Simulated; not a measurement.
# N, a composed functional: a self-consistent calculation at fixed positions

Program: an electronic-structure code (development build), plane waves with its own PAW datasets. The system is an isolated atom, molecule or cluster in a periodic box.

## Input

Lengths are in Å, energies in eV and positions fractional. Keys for the starting density, mixing and convergence are left out.

```yaml
crystal:
  lattice:
    - [8.31496, 0.0, 0.0]
    - [0.0, 8.31496, 0.0]
    - [0.0, 0.0, 8.31496]
  atoms:
    - { symbol: "N", position: [0.5, 0.5, 0.5], spin: 3.0 }
kpoints:
  mp_grid: { grid: [1, 1, 1], shift: [0.0, 0.0, 0.0] }
magnetization:
  spin_polarized: true
scf:
  occupations: { method: fermi_dirac }
hamiltonian:
  pseudopotentials: { kind: paw }
  xc: { exchange: pbe, correlation: pbe }
basis:
  ecutwfc: 420
```

## Result

- Free energy: -378.7289 eV per cell, -378.7289 eV per atom (its zero depends on the PAW datasets)
- Energy extrapolated to zero smearing: -378.7289 eV per cell
- Valence electrons: 5
- k-points at the start of the run: 1
- Spin: collinear
- Total spin moment of the cell: about 3.0 μB

Electrons near each atom are the smooth valence density's integral over a sphere (radii in Å: N 1.02). The spheres may overlap, only waves up to 11 Å⁻¹ are summed, and the values aren't ionic charges. The spin moments are the program's own, from other spheres that don't overlap.

| Atom | Electrons | Spin moment, μB |
|---|---|---|
| N 1 | 4.03 | 3.00 |

Long-wave Fourier components of the smooth valence density, as its integral over the cell times exp(-iG·r), in electrons:

| h k l | d, Å | Re | Im |
|---|---|---|---|
| 0 0 1 | 8.315 | -4.68 | 0.00 |
| 0 1 0 | 8.315 | -4.68 | 0.00 |
| 1 0 0 | 8.315 | -4.68 | 0.00 |
| 0 1 1 | 5.880 | 4.40 | 0.00 |
| 0 1 -1 | 5.880 | 4.40 | 0.00 |
| 1 0 1 | 5.880 | 4.40 | 0.00 |
| 1 0 -1 | 5.880 | 4.40 | 0.00 |
| 1 1 0 | 5.880 | 4.40 | 0.00 |
| 1 -1 0 | 5.880 | 4.40 | 0.00 |
| 1 1 1 | 4.801 | -4.13 | 0.00 |
| 1 1 -1 | 4.801 | -4.13 | 0.00 |
| 1 -1 1 | 4.801 | -4.13 | 0.00 |
| 1 -1 -1 | 4.801 | -4.13 | 0.00 |
| 0 0 2 | 4.157 | 3.89 | 0.00 |

This state isn't known to be the ground state.
